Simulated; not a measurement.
# Ta4Te4Se4In, a composed functional: a self-consistent calculation at fixed positions

Program: an electronic-structure code (development build), plane waves with its own PAW datasets. The cell is a known structure type with other elements put in, at an estimated volume. It was generated, and needn't be a real material.

## Input

Lengths are in Å, energies in eV and positions fractional. Keys for the starting density, mixing and convergence are left out.

```yaml
crystal:
  lattice:
    - [0.0, 5.504867, 5.504867]
    - [5.504867, 0.0, 5.504867]
    - [5.504867, 5.504867, 0.0]
  atoms:
    - { symbol: Ta, position: [0.5985, 0.5985, 0.5985] }
    - { symbol: Ta, position: [0.2045, 0.5985, 0.5985] }
    - { symbol: Ta, position: [0.5985, 0.5985, 0.2045] }
    - { symbol: Ta, position: [0.5985, 0.2045, 0.5985] }
    - { symbol: Te, position: [0.86367, 0.86367, 0.86367] }
    - { symbol: Te, position: [0.40899, 0.86367, 0.86367] }
    - { symbol: Te, position: [0.86367, 0.86367, 0.40899] }
    - { symbol: Te, position: [0.86367, 0.40899, 0.86367] }
    - { symbol: Se, position: [0.36673, 0.36673, 0.36673] }
    - { symbol: Se, position: [0.89981, 0.36673, 0.36673] }
    - { symbol: Se, position: [0.36673, 0.36673, 0.89981] }
    - { symbol: Se, position: [0.36673, 0.89981, 0.36673] }
    - { symbol: In, position: [0.0, 0.0, 0.0] }
kpoints:
  mp_grid: { grid: [3, 3, 3], shift: [0.0, 0.0, 0.0] }
magnetization:
  spin_polarized: false
scf:
  occupations: { method: fermi_dirac, width: 0.023 }
  lower_state_search: "off"
hamiltonian:
  pseudopotentials: { kind: paw }
  xc: { exchange: r2scan, correlation: pbesol }
basis:
  ecutwfc: 500
```

## Result

- Free energy: -95409.0833 eV per cell, -7339.1603 eV per atom (its zero depends on the PAW datasets)
- Energy extrapolated to zero smearing: -95409.0727 eV per cell
- Valence electrons: 193
- k-points at the start of the run: 4
- Spin: not polarised

Electrons near each atom are the smooth valence density's integral over a sphere (radii in Å: Ta 1.40, Te 1.40, Se 1.40, In 1.40). The spheres may overlap, only waves up to 11 Å⁻¹ are summed, and the values aren't ionic charges.

| Atom | Electrons |
|---|---|
| Ta 1 | 11.10 |
| Ta 2 | 11.10 |
| Ta 3 | 11.10 |
| Ta 4 | 11.10 |
| Te 5 | 14.28 |
| Te 6 | 14.28 |
| Te 7 | 14.28 |
| Te 8 | 14.28 |
| Se 9 | 15.20 |
| Se 10 | 15.20 |
| Se 11 | 15.20 |
| Se 12 | 15.20 |
| In 13 | 11.72 |

Long-wave Fourier components of the smooth valence density, as its integral over the cell times exp(-iG·r), in electrons:

| h k l | d, Å | Re | Im |
|---|---|---|---|
| 0 0 1 | 6.356 | -14.2 | 8.70 |
| 0 1 0 | 6.356 | -14.2 | 8.70 |
| 1 0 0 | 6.356 | -14.2 | 8.70 |
| 1 1 1 | 6.356 | -14.2 | -8.70 |
| 0 1 1 | 5.505 | 10.8 | 0.00 |
| 1 0 1 | 5.505 | 10.8 | 0.00 |
| 1 1 0 | 5.505 | 10.8 | 0.00 |
| 0 1 -1 | 3.893 | 14.1 | 0.00 |
| 1 0 -1 | 3.893 | 14.1 | 0.00 |
| 1 1 2 | 3.893 | 14.1 | 0.00 |
| 1 2 1 | 3.893 | 14.1 | 0.00 |
| 1 -1 0 | 3.893 | 14.1 | 0.00 |
| 2 1 1 | 3.893 | 14.1 | 0.00 |
| 0 1 2 | 3.320 | 15.6 | 6.99 |

This state isn't known to be the ground state.
